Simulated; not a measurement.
# Fe4I8, PBE +U: a self-consistent calculation at fixed positions

Program: an electronic-structure code (development build), plane waves with its own PAW datasets. The cell is a slab in vacuum. It was generated, and needn't be a real material.

## Input

Lengths are in Å, energies in eV and positions fractional. Keys for the starting density, mixing and convergence are left out.

```yaml
crystal:
  lattice:
    - [3.964551, 0.0, 0.0]
    - [2.020909, -3.444171, 0.0]
    - [0.0, 0.0, 42.04077536]
  atoms:
    - { symbol: Fe, position: [0.930877, 0.036874, 0.20218466] }
    - { symbol: Fe, position: [0.049783, 0.988005, 0.35796412] }
    - { symbol: Fe, position: [0.041537, 0.963712, 0.52019879] }
    - { symbol: Fe, position: [0.966321, 0.994358, 0.67419083] }
    - { symbol: I, position: [0.338108, 0.352777, 0.23775202] }
    - { symbol: I, position: [0.353652, 0.3275, 0.39779281] }
    - { symbol: I, position: [0.351318, 0.310258, 0.56105375] }
    - { symbol: I, position: [0.35334, 0.371612, 0.72222879] }
    - { symbol: I, position: [0.666305, 0.679951, 0.32181033] }
    - { symbol: I, position: [0.676806, 0.650664, 0.48050354] }
    - { symbol: I, position: [0.699477, 0.650056, 0.63801246] }
    - { symbol: I, position: [0.704015, 0.665494, 0.79781534] }
kpoints:
  mp_grid: { grid: [5, 5, 1], shift: [0.5, 0.5, 0.0] }
magnetization:
  spin_polarized: false
scf:
  occupations: { method: fermi_dirac, width: 0.0457 }
  lower_state_search: "off"
hamiltonian:
  pseudopotentials: { kind: paw }
  xc: pbe
  hubbard:
    projectors: all-electron-ortho-atomic
    sites: [{ species: Fe, l: d, u: 3.33, j: 0.65 }]
efield:
  axis: 3
  dipole_correction: true
  amplitude: -0.137
basis:
  ecutwfc: 420
```

## Result

- Free energy: -78012.8519 eV per cell, -6501.0710 eV per atom (its zero depends on the PAW datasets)
- Energy extrapolated to zero smearing: -78012.8194 eV per cell
- Valence electrons: 200
- k-points at the start of the run: 13
- Spin: not polarised

Electrons near each atom are the smooth valence density's integral over a sphere (radii in Å: Fe 1.40, I 1.40). The spheres may overlap, only waves up to 11 Å⁻¹ are summed, and the values aren't ionic charges.

| Atom | Electrons |
|---|---|
| Fe 1 | 15.14 |
| Fe 2 | 15.27 |
| Fe 3 | 15.13 |
| Fe 4 | 15.12 |
| I 5 | 15.10 |
| I 6 | 15.08 |
| I 7 | 15.08 |
| I 8 | 15.00 |
| I 9 | 15.12 |
| I 10 | 15.08 |
| I 11 | 15.11 |
| I 12 | 14.88 |

Eigenvalues of the Hubbard occupation matrices (for one spin):

- Fe 1 3d: 0.23 0.35 0.97 0.97 0.98
- Fe 2 3d: 0.23 0.25 0.98 0.98 0.98
- Fe 3 3d: 0.22 0.23 0.99 0.99 0.99
- Fe 4 3d: 0.22 0.24 0.98 0.98 0.99

Long-wave Fourier components of the smooth valence density, as its integral over the cell times exp(-iG·r), in electrons:

| h k l | d, Å | Re | Im |
|---|---|---|---|
| 0 0 1 | 42.041 | -89.5 | -3.67 |
| 0 0 2 | 21.020 | -36.5 | -4.02 |
| 0 0 3 | 14.014 | 8.11 | 3.57 |
| 0 0 4 | 10.510 | 15.8 | 4.97 |
| 0 0 5 | 8.408 | 7.51 | 10.4 |
| 0 0 6 | 7.007 | 30.1 | -37.3 |
| 0 0 7 | 6.006 | -53.1 | 25.6 |
| 0 0 8 | 5.255 | -2.96 | 7.73 |
| 0 0 9 | 4.671 | 20.9 | -4.73 |
| 0 0 10 | 4.204 | 10.7 | -14.0 |
| 0 0 11 | 3.822 | -0.51 | -7.04 |
| 0 0 12 | 3.503 | -10.1 | 39.9 |
| 1 1 0 | 3.453 | 5.50 | 7.00 |
| 0 1 0 | 3.444 | 0.58 | 1.95 |

This state isn't known to be the ground state.
